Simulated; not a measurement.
# As8Sr6, PBE: a self-consistent calculation at fixed positions

Program: an electronic-structure code (development build), plane waves with its own PAW datasets. The cell matches entry 7221205 of the Crystallography Open Database, at 0.989 times its volume per atom.

## Input

Lengths are in Å, energies in eV and positions fractional. Keys for the starting density, mixing and convergence are left out.

```yaml
crystal:
  lattice:
    - [-7.393237, 0.0, 2.974233]
    - [0.0, 0.0, 5.948467]
    - [0.0, 8.912736, 2.974233]
  atoms:
    - { symbol: As, position: [0.8284, 0.8438, 0.9942] }
    - { symbol: As, position: [0.1716, 0.6664, 0.0058] }
    - { symbol: As, position: [0.6716, 0.9222, 0.4942] }
    - { symbol: As, position: [0.3284, 0.088, 0.5058] }
    - { symbol: As, position: [0.3278, 0.3978, 0.841] }
    - { symbol: As, position: [0.6722, 0.5666, 0.159] }
    - { symbol: As, position: [0.1722, 0.9756, 0.341] }
    - { symbol: As, position: [0.8278, 0.4888, 0.659] }
    - { symbol: Sr, position: [0.0, 0.25, 0.0] }
    - { symbol: Sr, position: [0.5, 0.5, 0.5] }
    - { symbol: Sr, position: [0.496, 0.1418, 0.165] }
    - { symbol: Sr, position: [0.504, 0.8028, 0.835] }
    - { symbol: Sr, position: [0.004, 0.8878, 0.665] }
    - { symbol: Sr, position: [0.996, 0.5568, 0.335] }
kpoints:
  mp_grid: { grid: [3, 4, 2], shift: [0.0, 0.0, 0.0] }
magnetization:
  spin_polarized: false
scf:
  occupations: { method: fermi_dirac }
  lower_state_search: "off"
hamiltonian:
  pseudopotentials: { kind: paw }
  xc: pbe
basis:
  ecutwfc: 420
```

## Result

- Free energy: -60127.8283 eV per cell, -4294.8449 eV per atom (its zero depends on the PAW datasets)
- Energy extrapolated to zero smearing: -60127.8211 eV per cell
- Valence electrons: 180
- k-points at the start of the run: 14
- Spin: not polarised

Electrons near each atom are the smooth valence density's integral over a sphere (radii in Å: As 1.40, Sr 1.40). The spheres may overlap, only waves up to 11 Å⁻¹ are summed, and the values aren't ionic charges.

| Atom | Electrons |
|---|---|
| As 1 | 14.12 |
| As 2 | 14.12 |
| As 3 | 14.12 |
| As 4 | 14.12 |
| As 5 | 14.11 |
| As 6 | 14.11 |
| As 7 | 14.11 |
| As 8 | 14.11 |
| Sr 9 | 8.06 |
| Sr 10 | 8.06 |
| Sr 11 | 8.07 |
| Sr 12 | 8.07 |
| Sr 13 | 8.07 |
| Sr 14 | 8.07 |

Long-wave Fourier components of the smooth valence density, as its integral over the cell times exp(-iG·r), in electrons:

| h k l | d, Å | Re | Im |
|---|---|---|---|
| 1 0 1 | 5.690 | 11.1 | 0.00 |
| 1 0 -1 | 5.690 | 11.1 | 0.00 |
| 0 1 1 | 5.272 | -21.1 | -1.02 |
| 1 1 0 | 5.272 | -21.1 | -1.02 |
| 1 1 1 | 5.272 | -1.02 | 21.1 |
| 0 1 0 | 5.272 | -1.02 | 21.1 |
| 0 0 2 | 4.456 | 29.0 | 0.00 |
| 0 1 2 | 4.044 | 21.1 | 23.0 |
| 0 1 -1 | 4.044 | -23.0 | 21.1 |
| 1 1 2 | 4.044 | -23.0 | 21.1 |
| 1 1 -1 | 4.044 | 21.1 | 23.0 |
| 1 0 2 | 3.817 | 33.7 | 0.00 |
| 1 0 -2 | 3.817 | -33.7 | 0.00 |
| 1 -1 0 | 3.712 | 17.0 | -20.3 |

This state isn't known to be the ground state.
